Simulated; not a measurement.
# SnHgK2Se4, PBE: a self-consistent calculation at fixed positions

Program: an electronic-structure code (development build), plane waves with its own PAW datasets. The cell is strained, with displaced atoms. It was generated, and needn't be a real material.

## Input

Lengths are in Å, energies in eV and positions fractional. Keys for the starting density, mixing and convergence are left out.

```yaml
crystal:
  lattice:
    - [-4.025805, 3.968091, 3.466069]
    - [4.018154, -3.930887, 3.413996]
    - [3.984054, 3.889136, -3.422878]
  atoms:
    - { symbol: Sn, position: [0.49512, 0.495957, 0.001254], spin: 0.125 }
    - { symbol: Hg, position: [0.998575, 0.988993, 0.997558], spin: 0.125 }
    - { symbol: K, position: [0.493101, 0.98372, 0.489072], spin: 0.125 }
    - { symbol: K, position: [0.994408, 0.487408, 0.503525], spin: 0.125 }
    - { symbol: Se, position: [0.56353, 0.567066, 0.645678], spin: 0.125 }
    - { symbol: Se, position: [0.438391, 0.090142, 0.989866], spin: 0.125 }
    - { symbol: Se, position: [0.904349, 0.904056, 0.337841], spin: 0.125 }
    - { symbol: Se, position: [0.087437, 0.449202, 0.005259], spin: 0.125 }
kpoints:
  mp_grid: { grid: [4, 4, 3], shift: [0.5, 0.5, 0.0] }
magnetization:
  spin_polarized: true
scf:
  occupations: { method: fermi_dirac, width: 0.0286 }
hamiltonian:
  pseudopotentials: { kind: paw }
  xc: pbe
basis:
  ecutwfc: 420
total_charge: 1.0
```

## Result

- Free energy: -44802.0151 eV per cell, -5600.2519 eV per atom (its zero depends on the PAW datasets)
- Energy extrapolated to zero smearing: -44802.0028 eV per cell
- Valence electrons: 115
- k-points at the start of the run: 24
- Spin: collinear, with every site's spin moment under 0.01 μB

Electrons near each atom are the smooth valence density's integral over a sphere (radii in Å: Sn 1.40, Hg 1.40, K 1.40, Se 1.40). The spheres may overlap, only waves up to 11 Å⁻¹ are summed, and the values aren't ionic charges.

| Atom | Electrons |
|---|---|
| Sn 1 | 12.27 |
| Hg 2 | 18.53 |
| K 3 | 7.82 |
| K 4 | 7.82 |
| Se 5 | 14.92 |
| Se 6 | 14.95 |
| Se 7 | 14.98 |
| Se 8 | 14.89 |

Long-wave Fourier components of the smooth valence density, as its integral over the cell times exp(-iG·r), in electrons:

| h k l | d, Å | Re | Im |
|---|---|---|---|
| 1 -1 0 | 5.636 | 25.1 | -0.66 |
| 0 0 1 | 5.577 | 26.3 | -0.56 |
| 1 0 -1 | 5.222 | 3.93 | 0.09 |
| 0 1 0 | 5.211 | 2.85 | 2.78 |
| 1 0 0 | 5.204 | 3.24 | 0.50 |
| 0 1 -1 | 5.148 | 3.24 | 0.22 |
| 1 -1 -1 | 4.001 | 6.75 | -1.79 |
| 1 -1 1 | 3.928 | 8.14 | -2.76 |
| 1 1 -1 | 3.440 | -12.6 | 4.51 |
| 2 -1 -1 | 3.185 | 5.13 | 31.6 |
| 1 -2 0 | 3.167 | 7.23 | -34.2 |
| 2 -1 0 | 3.162 | 4.23 | 31.6 |
| 0 1 1 | 3.159 | 6.85 | -30.4 |
| 1 0 -2 | 3.151 | 3.59 | -30.1 |

This state isn't known to be the ground state.
